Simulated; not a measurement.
# O2Cu2Cs2, r2SCAN +U: a self-consistent calculation at fixed positions

Program: an electronic-structure code (development build), plane waves with its own PAW datasets. The cell is strained, with displaced atoms. It was generated, and needn't be a real material.

## Input

Lengths are in Å, energies in eV and positions fractional. Keys for the starting density, mixing and convergence are left out.

```yaml
crystal:
  lattice:
    - [5.970231, -0.055596, -0.019257]
    - [3.03336, -5.162848, -0.032805]
    - [0.016603, -0.023027, -5.000267]
  atoms:
    - { symbol: O, position: [0.839505, 0.273637, 0.74627] }
    - { symbol: O, position: [0.186884, 0.717427, 0.240758] }
    - { symbol: Cu, position: [0.96041, 0.016172, 0.020429] }
    - { symbol: Cu, position: [0.023071, 0.983821, 0.519922] }
    - { symbol: Cs, position: [0.33134, 0.364805, 0.729607] }
    - { symbol: Cs, position: [0.675506, 0.640792, 0.235475] }
kpoints:
  mp_grid: { grid: [4, 4, 4], shift: [0.0, 0.5, 0.5] }
magnetization:
  spin_polarized: true
scf:
  occupations: { method: fermi_dirac }
hamiltonian:
  pseudopotentials: { kind: paw }
  xc: r2scan
  hubbard:
    projectors: all-electron-ortho-atomic
    sites: [{ species: Cu, l: d, u_eff: 3.26 }]
basis:
  ecutwfc: 500
```

## Result

- Free energy: -25771.2624 eV per cell, -4295.2104 eV per atom (its zero depends on the PAW datasets)
- Energy extrapolated to zero smearing: -25771.2624 eV per cell
- Valence electrons: 68
- k-points at the start of the run: 32
- Spin: collinear, with every site's spin moment under 0.01 μB

Electrons near each atom are the smooth valence density's integral over a sphere (radii in Å: O 0.95, Cu 1.40, Cs 1.40). The spheres may overlap, only waves up to 11 Å⁻¹ are summed, and the values aren't ionic charges.

| Atom | Electrons |
|---|---|
| O 1 | 5.63 |
| O 2 | 5.60 |
| Cu 3 | 18.89 |
| Cu 4 | 18.85 |
| Cs 5 | 6.71 |
| Cs 6 | 6.71 |

Long-wave Fourier components of the smooth valence density, as the integral over the cell of the density times exp(-iG·r), in electrons:

| h k l | d, Å | Re | Im |
|---|---|---|---|
| 1 1 0 | 5.203 | 38.8 | 1.48 |
| 0 1 0 | 5.134 | 24.4 | 0.08 |
| 1 0 0 | 5.119 | 33.3 | 1.43 |
| 0 0 1 | 5.000 | -0.02 | -0.09 |
| 1 1 1 | 3.624 | -1.07 | 2.30 |
| 0 1 1 | 3.598 | 15.8 | -1.92 |
| 1 1 -1 | 3.587 | 1.01 | 2.43 |
| 1 0 1 | 3.579 | -1.14 | 7.05 |
| 1 0 -1 | 3.575 | 0.77 | 5.88 |
| 0 1 -1 | 3.566 | -15.6 | -2.18 |
| 1 2 0 | 2.994 | 28.0 | 1.38 |
| 2 1 0 | 2.985 | 41.6 | 1.42 |
| 1 -1 0 | 2.946 | 24.7 | 2.37 |
| 2 2 0 | 2.602 | 25.5 | 2.78 |

This state isn't known to be the ground state.
